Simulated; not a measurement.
# Cu2Ge2Ce2, LDA with spin-orbit coupling: a self-consistent calculation at fixed positions

Program: an electronic-structure code (development build), plane waves with its own PAW datasets. The cell is strained, with displaced atoms. It was generated, and needn't be a real material.

## Input

Lengths are in Å, energies in eV and positions fractional. Keys for the starting density, mixing and convergence are left out.

```yaml
crystal:
  lattice:
    - [4.35112, 0.002281, -0.001387]
    - [-2.173585, 3.761856, -0.014033]
    - [-0.002553, -0.031292, 7.961276]
  atoms:
    - { symbol: Cu, position: [0.311094, 0.630931, 0.263177] }
    - { symbol: Cu, position: [0.648716, 0.325378, 0.755749] }
    - { symbol: Ge, position: [0.315579, 0.660885, 0.727239] }
    - { symbol: Ge, position: [0.651447, 0.305992, 0.26679] }
    - { symbol: Ce, position: [3.8e-05, 0.026839, 0.008558] }
    - { symbol: Ce, position: [0.959655, 0.976775, 0.505281] }
kpoints:
  mp_grid: { grid: [5, 5, 3], shift: [0.5, 0.0, 0.5] }
magnetization:
  noncollinear: true
  spin_orbit: true
scf:
  occupations: { method: fermi_dirac }
hamiltonian:
  pseudopotentials: { kind: paw_fr }
  xc: lda
basis:
  ecutwfc: 420
```

## Result

- Free energy: -34353.2227 eV per cell, -5725.5371 eV per atom (its zero depends on the PAW datasets)
- Energy extrapolated to zero smearing: -34352.9732 eV per cell
- Valence electrons: 90
- k-points at the start of the run: 38
- Spin: spinor wavefunctions, with every site's spin moment under 0.01 μB

Electrons near each atom are the smooth valence density's integral over a sphere (radii in Å: Cu 1.40, Ge 1.40, Ce 1.40). The spheres may overlap, only waves up to 11 Å⁻¹ are summed, and the values aren't ionic charges.

| Atom | Electrons |
|---|---|
| Cu 1 | 18.64 |
| Cu 2 | 18.60 |
| Ge 3 | 13.10 |
| Ge 4 | 13.09 |
| Ce 5 | 9.25 |
| Ce 6 | 9.35 |

Long-wave Fourier components of the smooth valence density, as its integral over the cell times exp(-iG·r), in electrons:

| h k l | d, Å | Re | Im |
|---|---|---|---|
| 0 0 1 | 7.961 | -4.15 | -0.22 |
| 0 0 2 | 3.981 | -40.4 | 1.84 |
| 1 0 0 | 3.769 | -13.8 | -1.48 |
| 1 -1 0 | 3.765 | -13.7 | 1.90 |
| 0 1 0 | 3.763 | -15.3 | -3.67 |
| 0 1 -1 | 3.412 | -4.57 | -4.81 |
| 1 0 -1 | 3.412 | 10.2 | 2.34 |
| 1 -1 1 | 3.408 | 12.3 | -2.05 |
| 1 0 1 | 3.400 | -7.15 | -0.91 |
| 1 -1 -1 | 3.399 | -8.89 | -1.26 |
| 0 1 1 | 3.392 | 8.07 | -1.99 |
| 0 1 -2 | 2.745 | 27.8 | 5.16 |
| 1 0 -2 | 2.743 | 32.2 | 5.46 |
| 1 -1 2 | 2.740 | 32.2 | -0.53 |

A later search on this cell and these settings reached a lower state, so the state above isn't the ground state. An open f shell has many self-consistent states, and a run often ends in a higher one.
